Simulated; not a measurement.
# Pb2F2Br2, PBE: a self-consistent calculation at fixed positions

Program: an electronic-structure code (development build), plane waves with its own PAW datasets. The cell is a known structure type with other elements put in, then strained and with its atoms displaced. It was generated, and needn't be a real material.

## Input

Lengths are in Å, energies in eV and positions fractional. Keys for the starting density, mixing and convergence are left out.

```yaml
crystal:
  lattice:
    - [4.246157, -0.021981, -0.006308]
    - [-0.021981, 4.259512, 0.015973]
    - [-0.011102, 0.028111, 7.419039]
  atoms:
    - { symbol: Pb, position: [0.262694, 0.274837, 0.209395] }
    - { symbol: Pb, position: [0.784866, 0.785074, 0.789392] }
    - { symbol: F, position: [0.744344, 0.261343, 0.030743] }
    - { symbol: F, position: [0.239423, 0.745446, 0.01046] }
    - { symbol: Br, position: [0.252956, 0.277395, 0.678223] }
    - { symbol: Br, position: [0.742476, 0.798446, 0.336859] }
kpoints:
  mp_grid: { grid: [4, 4, 3], shift: [0.0, 0.5, 0.5] }
magnetization:
  spin_polarized: false
scf:
  occupations: { method: fermi_dirac }
  lower_state_search: "off"
hamiltonian:
  pseudopotentials: { kind: paw }
  xc: pbe
basis:
  ecutwfc: 420
```

## Result

- Free energy: -30999.9616 eV per cell, -5166.6603 eV per atom (its zero depends on the PAW datasets)
- Energy extrapolated to zero smearing: -30999.9616 eV per cell
- Valence electrons: 56
- k-points at the start of the run: 24
- Spin: not polarised

Electrons near each atom are the smooth valence density's integral over a sphere (radii in Å: Pb 1.40, F 0.96, Br 1.40). The spheres may overlap, only waves up to 11 Å⁻¹ are summed, and the values aren't ionic charges.

| Atom | Electrons |
|---|---|
| Pb 1 | 11.76 |
| Pb 2 | 11.72 |
| F 3 | 6.66 |
| F 4 | 6.66 |
| Br 5 | 6.09 |
| Br 6 | 6.10 |

Long-wave Fourier components of the smooth valence density, as its integral over the cell times exp(-iG·r), in electrons:

| h k l | d, Å | Re | Im |
|---|---|---|---|
| 0 0 1 | 7.419 | 13.7 | -1.51 |
| 0 1 0 | 4.259 | 0.58 | -0.24 |
| 1 0 0 | 4.246 | 1.23 | -0.18 |
| 0 0 2 | 3.709 | -8.31 | -2.73 |
| 0 1 1 | 3.706 | -11.8 | 1.44 |
| 1 0 -1 | 3.690 | 9.90 | -3.17 |
| 0 1 -1 | 3.682 | 10.1 | -1.93 |
| 1 0 1 | 3.680 | -8.67 | 2.11 |
| 1 -1 0 | 3.023 | 9.55 | 1.26 |
| 1 1 0 | 2.992 | -8.54 | 6.44 |
| 0 1 2 | 2.808 | -12.9 | 3.24 |
| 1 -1 -1 | 2.807 | -10.1 | -2.85 |
| 1 0 -2 | 2.798 | 8.78 | -0.73 |
| 1 -1 1 | 2.792 | -8.57 | 0.36 |

This state isn't known to be the ground state.
